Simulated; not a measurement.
# S2Ti4, PBE: a self-consistent calculation at fixed positions

Program: an electronic-structure code (development build), plane waves with its own PAW datasets. The cell is a known structure type with other elements put in, then strained and with its atoms displaced. It was generated, and needn't be a real material.

## Input

Lengths are in Å, energies in eV and positions fractional. Keys for the starting density, mixing and convergence are left out.

```yaml
crystal:
  lattice:
    - [4.855663, 0.00334, -0.005669]
    - [-2.424939, 4.197237, -0.001041]
    - [-0.007665, -0.006051, 6.576864]
  atoms:
    - { symbol: S, position: [0.371418, 0.694261, 0.254188] }
    - { symbol: S, position: [0.683469, 0.394307, 0.80607] }
    - { symbol: Ti, position: [0.00791, 0.017663, 0.97694] }
    - { symbol: Ti, position: [0.9352, 0.943675, 0.496802] }
    - { symbol: Ti, position: [0.69402, 0.300506, 0.250634] }
    - { symbol: Ti, position: [0.316436, 0.745668, 0.757007] }
kpoints:
  mp_grid: { grid: [4, 4, 3], shift: [0.5, 0.0, 0.0] }
magnetization:
  spin_polarized: false
scf:
  occupations: { method: methfessel_paxton, width: 0.0118 }
  lower_state_search: "off"
hamiltonian:
  pseudopotentials: { kind: paw }
  xc: pbe
basis:
  ecutwfc: 420
```

## Result

- Free energy: -11801.5646 eV per cell, -1966.9274 eV per atom (its zero depends on the PAW datasets)
- Energy extrapolated to zero smearing: -11801.5646 eV per cell
- Valence electrons: 60
- k-points at the start of the run: 24
- Spin: not polarised

Electrons near each atom are the smooth valence density's integral over a sphere (radii in Å: S 1.32, Ti 1.40). The spheres may overlap, only waves up to 11 Å⁻¹ are summed, and the values aren't ionic charges.

| Atom | Electrons |
|---|---|
| S 1 | 5.15 |
| S 2 | 5.16 |
| Ti 3 | 10.54 |
| Ti 4 | 10.53 |
| Ti 5 | 10.57 |
| Ti 6 | 10.58 |

Long-wave Fourier components of the smooth valence density, as its integral over the cell times exp(-iG·r), in electrons:

| h k l | d, Å | Re | Im |
|---|---|---|---|
| 0 0 1 | 6.577 | 1.91 | 1.02 |
| 1 0 0 | 4.206 | 6.26 | 4.15 |
| 1 -1 0 | 4.201 | 0.07 | -0.98 |
| 0 1 0 | 4.199 | 10.0 | 3.89 |
| 1 0 -1 | 3.548 | -10.0 | -4.52 |
| 1 -1 -1 | 3.542 | 1.91 | -1.76 |
| 0 1 -1 | 3.542 | 10.3 | -6.21 |
| 1 0 1 | 3.539 | 10.1 | -1.32 |
| 1 -1 1 | 3.539 | -3.14 | -0.16 |
| 0 1 1 | 3.536 | -11.2 | -2.04 |
| 0 0 2 | 3.288 | -5.80 | 5.40 |
| 1 0 -2 | 2.594 | 19.2 | 0.85 |
| 0 1 -2 | 2.591 | 15.7 | -0.65 |
| 1 -1 -2 | 2.591 | 23.6 | 0.44 |

This state isn't known to be the ground state.
